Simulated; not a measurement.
# Cs2Sb2Li2, r2SCAN with spin-orbit coupling: a self-consistent calculation at fixed positions

Program: an electronic-structure code (development build), plane waves with its own PAW datasets. The cell is a known structure type with other elements put in, at an estimated volume. It was generated, and needn't be a real material.

## Input

Lengths are in Å, energies in eV and positions fractional. Keys for the starting density, mixing and convergence are left out.

```yaml
crystal:
  lattice:
    - [5.119291, 0.0, 0.0]
    - [-2.559646, 4.433441, 0.0]
    - [0.0, 0.0, 9.420867]
  atoms:
    - { symbol: Cs, position: [0.0, 0.0, 0.0] }
    - { symbol: Cs, position: [0.0, 0.0, 0.5] }
    - { symbol: Sb, position: [0.6667, 0.3333, 0.25] }
    - { symbol: Sb, position: [0.3334, 0.6667, 0.75] }
    - { symbol: Li, position: [0.3333, 0.6667, 0.25] }
    - { symbol: Li, position: [0.6666, 0.3333, 0.75] }
kpoints:
  mp_grid: { grid: [4, 4, 2], shift: [0.0, 0.0, 0.5] }
magnetization:
  noncollinear: true
  spin_orbit: true
scf:
  occupations: { method: fermi_dirac }
hamiltonian:
  pseudopotentials: { kind: paw_fr }
  xc: r2scan
basis:
  ecutwfc: 500
```

## Result

- Free energy: -24735.2429 eV per cell, -4122.5405 eV per atom (its zero depends on the PAW datasets)
- Energy extrapolated to zero smearing: -24735.1213 eV per cell
- Valence electrons: 54
- k-points at the start of the run: 7
- Spin: spinor wavefunctions, with every site's spin moment under 0.01 μB

Electrons near each atom are the smooth valence density's integral over a sphere (radii in Å: Cs 1.40, Sb 1.40, Li 1.40). The spheres may overlap, only waves up to 11 Å⁻¹ are summed, and the values aren't ionic charges.

| Atom | Electrons |
|---|---|
| Cs 1 | 6.71 |
| Cs 2 | 6.71 |
| Sb 3 | 13.10 |
| Sb 4 | 13.10 |
| Li 5 | 2.47 |
| Li 6 | 2.47 |

Long-wave Fourier components of the smooth valence density, as its integral over the cell times exp(-iG·r), in electrons:

| h k l | d, Å | Re | Im |
|---|---|---|---|
| 0 0 2 | 4.710 | -17.5 | 0.00 |
| 0 1 0 | 4.433 | -3.28 | 0.00 |
| 1 0 0 | 4.433 | -3.29 | 0.00 |
| 1 -1 0 | 4.433 | -3.29 | 0.00 |
| 0 1 1 | 4.011 | -15.4 | 0.00 |
| 0 1 -1 | 4.011 | 15.4 | 0.00 |
| 1 0 1 | 4.011 | 15.4 | -0.01 |
| 1 0 -1 | 4.011 | -15.4 | 0.01 |
| 1 -1 1 | 4.011 | -15.4 | 0.01 |
| 1 -1 -1 | 4.011 | 15.4 | -0.01 |
| 0 1 2 | 3.228 | 18.2 | 0.00 |
| 0 1 -2 | 3.228 | 18.2 | 0.00 |
| 1 0 2 | 3.228 | 18.2 | 0.00 |
| 1 0 -2 | 3.228 | 18.2 | 0.00 |

A later search on this cell and these settings reached a state 29 meV per atom lower, so the state above isn't the ground state.
